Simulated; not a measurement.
# Bi2IO4Lu, revPBE: a self-consistent calculation at fixed positions

Program: an electronic-structure code (development build), plane waves with its own PAW datasets. The cell is strained, with displaced atoms. It was generated, and needn't be a real material.

## Input

Lengths are in Å, energies in eV and positions fractional. Keys for the starting density, mixing and convergence are left out.

```yaml
crystal:
  lattice:
    - [3.883727, 0.085272, 0.013137]
    - [0.085272, 3.875274, 0.009236]
    - [0.032388, 0.02277, 10.111646]
  atoms:
    - { symbol: Bi, position: [0.483815, 0.493877, 0.744014] }
    - { symbol: Bi, position: [0.540889, 0.427636, 0.267132] }
    - { symbol: I, position: [0.011302, 0.015191, 0.503585] }
    - { symbol: O, position: [0.558165, 0.95745, 0.841286] }
    - { symbol: O, position: [0.996899, 0.477584, 0.847597] }
    - { symbol: O, position: [0.468286, 0.975018, 0.135866] }
    - { symbol: O, position: [0.991365, 0.533517, 0.127104] }
    - { symbol: Lu, position: [0.975278, 0.992829, 0.000987] }
kpoints:
  mp_grid: { grid: [5, 5, 2], shift: [0.5, 0.5, 0.0] }
magnetization:
  spin_polarized: false
scf:
  occupations: { method: fermi_dirac, width: 0.0421 }
  lower_state_search: "off"
hamiltonian:
  pseudopotentials: { kind: paw }
  xc: revpbe
basis:
  ecutwfc: 420
```

## Result

- Free energy: -49354.2924 eV per cell, -6169.2866 eV per atom (its zero depends on the PAW datasets)
- Energy extrapolated to zero smearing: -49354.2924 eV per cell
- Valence electrons: 96
- k-points at the start of the run: 26
- Spin: not polarised

Electrons near each atom are the smooth valence density's integral over a sphere (radii in Å: Bi 1.40, I 1.40, O 0.95, Lu 1.40). The spheres may overlap, only waves up to 11 Å⁻¹ are summed, and the values aren't ionic charges.

| Atom | Electrons |
|---|---|
| Bi 1 | 12.85 |
| Bi 2 | 12.58 |
| I 3 | 15.12 |
| O 4 | 5.71 |
| O 5 | 5.69 |
| O 6 | 5.63 |
| O 7 | 5.64 |
| Lu 8 | 22.85 |

Long-wave Fourier components of the smooth valence density, as its integral over the cell times exp(-iG·r), in electrons:

| h k l | d, Å | Re | Im |
|---|---|---|---|
| 0 0 1 | 10.111 | 20.3 | 1.42 |
| 0 0 2 | 5.056 | 7.56 | -0.11 |
| 1 0 0 | 3.881 | 12.7 | 4.82 |
| 0 1 0 | 3.872 | 13.0 | -2.44 |
| 1 0 1 | 3.631 | 10.2 | 4.22 |
| 0 1 1 | 3.622 | 5.39 | 2.94 |
| 1 0 -1 | 3.615 | 7.91 | 4.00 |
| 0 1 -1 | 3.611 | 11.0 | 5.05 |
| 0 0 3 | 3.370 | -6.16 | -4.02 |
| 1 0 2 | 3.088 | 41.2 | -1.16 |
| 0 1 2 | 3.081 | 43.9 | 1.36 |
| 1 0 -2 | 3.069 | 46.5 | 1.60 |
| 0 1 -2 | 3.068 | 40.0 | 4.89 |
| 1 1 0 | 2.803 | 22.9 | 3.08 |

This state isn't known to be the ground state.
